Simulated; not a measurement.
# Pd3Cm, r2SCAN: a self-consistent calculation at fixed positions

Program: an electronic-structure code (development build), plane waves with its own PAW datasets. The cell is strained, with displaced atoms. It was generated, and needn't be a real material.

## Input

Lengths are in Å, energies in eV and positions fractional. Keys for the starting density, mixing and convergence are left out.

```yaml
crystal:
  lattice:
    - [4.000795, -0.005723, 0.082239]
    - [-0.005723, 4.212302, 0.023539]
    - [0.082239, 0.023539, 4.150769]
  atoms:
    - { symbol: Pd, position: [0.970189, 0.496841, 0.46058] }
    - { symbol: Pd, position: [0.452284, 0.986065, 0.455579] }
    - { symbol: Pd, position: [0.507819, 0.503269, 0.003326] }
    - { symbol: Cm, position: [0.995901, 0.966068, 0.085314] }
kpoints:
  mp_grid: { grid: [5, 4, 4], shift: [0.0, 0.5, 0.5] }
magnetization:
  spin_polarized: false
scf:
  occupations: { method: fermi_dirac }
  lower_state_search: standard
hamiltonian:
  pseudopotentials: { kind: paw }
  xc: r2scan
basis:
  ecutwfc: 500
```

## Result

- Free energy: -37152.8202 eV per cell, -9288.2050 eV per atom (its zero depends on the PAW datasets)
- Energy extrapolated to zero smearing: -37152.6954 eV per cell
- Valence electrons: 72
- k-points at the start of the run: 40
- Spin: not polarised

Electrons near each atom are the smooth valence density's integral over a sphere (radii in Å: Pd 1.40, Cm 1.40). The spheres may overlap, only waves up to 11 Å⁻¹ are summed, and the values aren't ionic charges.

| Atom | Electrons |
|---|---|
| Pd 1 | 17.50 |
| Pd 2 | 17.56 |
| Pd 3 | 17.40 |
| Cm 4 | 15.88 |

Long-wave Fourier components of the smooth valence density, as its integral over the cell times exp(-iG·r), in electrons:

| h k l | d, Å | Re | Im |
|---|---|---|---|
| 0 1 0 | 4.212 | -2.04 | 3.97 |
| 0 0 1 | 4.148 | -2.43 | -14.2 |
| 1 0 0 | 3.998 | -1.36 | -0.53 |
| 0 1 1 | 2.972 | -2.18 | -3.65 |
| 0 1 -1 | 2.939 | -4.70 | 6.03 |
| 1 0 1 | 2.939 | -4.06 | -2.35 |
| 1 -1 0 | 2.904 | -1.84 | -6.37 |
| 1 1 0 | 2.895 | -1.30 | -5.22 |
| 1 0 -1 | 2.822 | -3.46 | 6.05 |
| 1 1 1 | 2.417 | 32.5 | 7.04 |
| 1 -1 1 | 2.404 | 31.8 | 3.02 |
| 1 -1 -1 | 2.356 | 34.3 | 0.99 |
| 1 1 -1 | 2.334 | 32.3 | 5.01 |
| 0 2 0 | 2.106 | 29.2 | 3.82 |

This state isn't known to be the ground state.
